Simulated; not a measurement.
# Zn8Pd4O16, r2SCAN: a self-consistent calculation at fixed positions

Program: an electronic-structure code (development build), plane waves with its own PAW datasets. The cell is disordered. It was generated, and needn't be a real material.

## Input

Lengths are in Å, energies in eV and positions fractional. Keys for the starting density, mixing and convergence are left out.

```yaml
crystal:
  lattice:
    - [6.923869, 1.182663, -0.78296]
    - [0.025563, 6.970437, 0.467251]
    - [-0.66527, 0.445404, 6.787026]
  atoms:
    - { symbol: Zn, position: [0.616847, 0.114428, 0.415762] }
    - { symbol: Zn, position: [0.246303, 0.655014, 0.941552] }
    - { symbol: Zn, position: [0.470057, 0.614708, 0.656197] }
    - { symbol: Zn, position: [0.674591, 0.562798, 0.379148] }
    - { symbol: Zn, position: [0.066631, 0.556272, 0.607632] }
    - { symbol: Zn, position: [0.711668, 0.830676, 0.984419] }
    - { symbol: Zn, position: [0.057069, 0.734257, 0.222113] }
    - { symbol: Zn, position: [0.350573, 0.9016, 0.342317] }
    - { symbol: Pd, position: [0.844956, 0.316904, 0.752069] }
    - { symbol: Pd, position: [0.039638, 0.946738, 0.526984] }
    - { symbol: Pd, position: [0.279986, 0.281394, 0.136807] }
    - { symbol: Pd, position: [0.838649, 0.143147, 0.136148] }
    - { symbol: O, position: [0.558337, 0.911403, 0.661261] }
    - { symbol: O, position: [0.763123, 0.728464, 0.628082] }
    - { symbol: O, position: [0.137022, 0.027246, 0.848308] }
    - { symbol: O, position: [0.781766, 0.842523, 0.321129] }
    - { symbol: O, position: [0.316849, 0.404724, 0.499028] }
    - { symbol: O, position: [0.936467, 0.610034, 0.889657] }
    - { symbol: O, position: [0.802203, 0.977351, 0.719547] }
    - { symbol: O, position: [0.167398, 0.222345, 0.434469] }
    - { symbol: O, position: [0.492346, 0.409585, 0.943533] }
    - { symbol: O, position: [0.211117, 0.264849, 0.791289] }
    - { symbol: O, position: [0.866974, 0.268512, 0.433524] }
    - { symbol: O, position: [0.985252, 0.446869, 0.31612] }
    - { symbol: O, position: [0.409694, 0.886654, 0.036126] }
    - { symbol: O, position: [0.339714, 0.891704, 0.757731] }
    - { symbol: O, position: [0.521462, 0.124348, 0.968389] }
    - { symbol: O, position: [0.358431, 0.556424, 0.276736] }
kpoints:
  mp_grid: { grid: [3, 3, 3], shift: [0.5, 0.5, 0.5] }
magnetization:
  spin_polarized: false
scf:
  occupations: { method: fermi_dirac }
  lower_state_search: "off"
hamiltonian:
  pseudopotentials: { kind: paw }
  xc: r2scan
basis:
  ecutwfc: 500
```

## Result

- Free energy: -63590.7385 eV per cell, -2271.0978 eV per atom (its zero depends on the PAW datasets)
- Energy extrapolated to zero smearing: -63590.4163 eV per cell
- Valence electrons: 264
- k-points at the start of the run: 14
- Spin: not polarised

Electrons near each atom are the smooth valence density's integral over a sphere (radii in Å: Zn 1.40, Pd 1.40, O 0.95). The spheres may overlap, only waves up to 11 Å⁻¹ are summed, and the values aren't ionic charges.

| Atom | Electrons |
|---|---|
| Zn 1 | 11.11 |
| Zn 2 | 11.23 |
| Zn 3 | 11.17 |
| Zn 4 | 11.12 |
| Zn 5 | 11.24 |
| Zn 6 | 11.15 |
| Zn 7 | 11.22 |
| Zn 8 | 11.12 |
| Pd 9 | 16.99 |
| Pd 10 | 17.18 |
| Pd 11 | 17.02 |
| Pd 12 | 17.06 |
| O 13 | 5.48 |
| O 14 | 5.42 |
| O 15 | 5.33 |
| O 16 | 5.53 |
| O 17 | 5.39 |
| O 18 | 5.43 |
| O 19 | 5.46 |
| O 20 | 5.35 |
| O 21 | 5.41 |
| O 22 | 5.34 |
| O 23 | 5.52 |
| O 24 | 5.46 |
| O 25 | 5.46 |
| O 26 | 5.44 |
| O 27 | 5.32 |
| O 28 | 5.50 |

Long-wave Fourier components of the smooth valence density, as its integral over the cell times exp(-iG·r), in electrons:

| h k l | d, Å | Re | Im |
|---|---|---|---|
| 1 0 0 | 6.801 | 13.9 | -1.14 |
| 0 1 0 | 6.794 | 8.73 | 2.49 |
| 0 0 1 | 6.608 | -13.2 | -2.54 |
| 1 0 -1 | 5.368 | -6.07 | -10.5 |
| 1 1 0 | 5.354 | 3.63 | 5.48 |
| 0 1 1 | 5.194 | -5.63 | -14.5 |
| 1 -1 0 | 4.399 | -5.83 | 20.7 |
| 0 1 -1 | 4.383 | 11.2 | 0.10 |
| 1 0 1 | 4.290 | -17.3 | -5.38 |
| 1 1 -1 | 4.246 | -24.1 | 10.7 |
| 1 -1 -1 | 4.179 | 0.47 | 12.6 |
| 1 1 1 | 4.079 | 9.07 | 17.8 |
| 2 0 0 | 3.401 | -17.5 | 16.8 |
| 0 2 0 | 3.397 | -6.88 | 1.69 |

This state isn't known to be the ground state.
